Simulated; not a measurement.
# CrF5Mg, a composed functional: a self-consistent calculation at fixed positions

Program: an electronic-structure code (development build), plane waves with its own PAW datasets. The cell is a crystal's, with a point defect. It was generated, and needn't be a real material.

## Input

Lengths are in Å, energies in eV and positions fractional. Keys for the starting density, mixing and convergence are left out.

```yaml
crystal:
  lattice:
    - [5.180093, -0.02453, 0.006684]
    - [-2.61129, 4.536212, -0.055157]
    - [0.019914, -3.067448, 4.531021]
  atoms:
    - { symbol: Cr, position: [0.985747, 0.971968, 0.995564] }
    - { symbol: F, position: [0.208274, 0.891903, 0.731935] }
    - { symbol: F, position: [0.828371, 0.116052, 0.727539] }
    - { symbol: F, position: [0.690772, 0.524649, 0.727562] }
    - { symbol: F, position: [0.13551, 0.924828, 0.242996] }
    - { symbol: F, position: [0.349716, 0.51148, 0.251175] }
    - { symbol: Mg, position: [0.511577, 0.057837, 0.547286] }
kpoints:
  mp_grid: { grid: [4, 5, 4], shift: [0.5, 0.0, 0.5] }
magnetization:
  spin_polarized: false
scf:
  occupations: { method: fermi_dirac }
  lower_state_search: "off"
hamiltonian:
  pseudopotentials: { kind: paw }
  xc: { exchange: r2scan, correlation: pbe }
basis:
  ecutwfc: 500
```

## Result

- Free energy: -9360.9187 eV per cell, -1337.2741 eV per atom (its zero depends on the PAW datasets)
- Energy extrapolated to zero smearing: -9360.7970 eV per cell
- Valence electrons: 59
- k-points at the start of the run: 40
- Spin: not polarised

Electrons near each atom are the smooth valence density's integral over a sphere (radii in Å: Cr 1.40, F 0.96, Mg 1.40). The spheres may overlap, only waves up to 11 Å⁻¹ are summed, and the values aren't ionic charges.

| Atom | Electrons |
|---|---|
| Cr 1 | 14.43 |
| F 2 | 6.80 |
| F 3 | 6.80 |
| F 4 | 6.88 |
| F 5 | 6.80 |
| F 6 | 6.73 |
| Mg 7 | 10.46 |

Long-wave Fourier components of the smooth valence density, as its integral over the cell times exp(-iG·r), in electrons:

| h k l | d, Å | Re | Im |
|---|---|---|---|
| 0 0 1 | 4.496 | 1.08 | 9.10 |
| 0 1 -1 | 4.318 | 0.11 | -2.09 |
| 1 -1 0 | 4.263 | 7.24 | -9.00 |
| 1 0 0 | 4.237 | 5.70 | -3.08 |
| 1 -1 1 | 3.774 | 22.1 | -6.14 |
| 1 0 -1 | 3.746 | 32.3 | -0.57 |
| 0 1 0 | 3.717 | 19.7 | 2.99 |
| 0 1 -2 | 2.733 | 12.9 | 0.36 |
| 1 -1 -1 | 2.684 | 10.7 | 7.72 |
| 1 0 1 | 2.681 | 2.23 | -0.87 |
| 1 -2 1 | 2.617 | 1.99 | -8.99 |
| 1 1 -1 | 2.595 | 5.52 | -0.23 |
| 2 -1 0 | 2.590 | 7.14 | -1.38 |
| 1 -1 2 | 2.329 | -2.50 | 5.98 |

This state isn't known to be the ground state.
